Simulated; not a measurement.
# Ni4Tb2P4, PBE: a self-consistent calculation at fixed positions

Program: an electronic-structure code (development build), plane waves with its own PAW datasets. The cell is strained, with displaced atoms. It was generated, and needn't be a real material.

## Input

Lengths are in Å, energies in eV and positions fractional. Keys for the starting density, mixing and convergence are left out.

```yaml
crystal:
  lattice:
    - [-1.917964, 5.815228, 4.681058]
    - [3.877596, 0.008296, 0.006936]
    - [1.934556, 1.937803, -4.673447]
  atoms:
    - { symbol: Ni, position: [0.375533, 0.19121, 0.883494] }
    - { symbol: Ni, position: [0.880631, 0.243712, 0.387815] }
    - { symbol: Ni, position: [0.119925, 0.776681, 0.604232] }
    - { symbol: Ni, position: [0.58969, 0.73079, 0.099043] }
    - { symbol: Tb, position: [0.972337, 0.996307, 0.992598] }
    - { symbol: Tb, position: [0.492225, 0.97175, 0.47469] }
    - { symbol: P, position: [0.181677, 0.439667, 0.433071] }
    - { symbol: P, position: [0.715877, 0.337168, 0.958063] }
    - { symbol: P, position: [0.305862, 0.614425, 0.034561] }
    - { symbol: P, position: [0.816543, 0.634028, 0.557104] }
kpoints:
  mp_grid: { grid: [3, 5, 4], shift: [0.5, 0.5, 0.5] }
magnetization:
  spin_polarized: false
scf:
  occupations: { method: fermi_dirac }
  lower_state_search: "off"
hamiltonian:
  pseudopotentials: { kind: paw }
  xc: pbe
basis:
  ecutwfc: 420
```

## Result

- Free energy: -46267.9515 eV per cell, -4626.7951 eV per atom (its zero depends on the PAW datasets)
- Energy extrapolated to zero smearing: -46267.1496 eV per cell
- Valence electrons: 130
- k-points at the start of the run: 30
- Spin: not polarised

Electrons near each atom are the smooth valence density's integral over a sphere (radii in Å: Ni 1.38, Tb 1.40, P 1.39). The spheres may overlap, only waves up to 11 Å⁻¹ are summed, and the values aren't ionic charges.

| Atom | Electrons |
|---|---|
| Ni 1 | 18.23 |
| Ni 2 | 18.40 |
| Ni 3 | 18.40 |
| Ni 4 | 18.26 |
| Tb 5 | 17.10 |
| Tb 6 | 16.99 |
| P 7 | 5.14 |
| P 8 | 5.05 |
| P 9 | 5.37 |
| P 10 | 5.05 |

Long-wave Fourier components of the smooth valence density, as the integral over the cell of the density times exp(-iG·r), in electrons:

| h k l | d, Å | Re | Im |
|---|---|---|---|
| 1 0 0 | 7.168 | -0.72 | -0.65 |
| 0 0 1 | 4.856 | 0.56 | -1.02 |
| 1 0 -1 | 4.679 | -34.0 | -0.59 |
| 0 1 0 | 3.587 | 25.8 | 3.79 |
| 2 0 0 | 3.584 | 26.6 | 7.80 |
| 1 0 1 | 3.579 | 9.32 | 4.49 |
| 1 -1 -1 | 3.578 | 15.0 | -1.37 |
| 0 1 1 | 3.413 | 0.61 | 2.72 |
| 1 -1 0 | 3.406 | -4.21 | 1.25 |
| 2 0 -1 | 3.373 | 2.03 | 9.46 |
| 1 1 0 | 3.040 | 2.64 | -7.58 |
| 2 -1 -1 | 3.024 | 3.27 | 6.05 |
| 1 1 1 | 2.747 | -23.8 | -2.91 |
| 2 -1 0 | 2.736 | -23.9 | 1.57 |

This state isn't known to be the ground state. Spin polarisation was switched off, and a magnetic state may lie much lower.
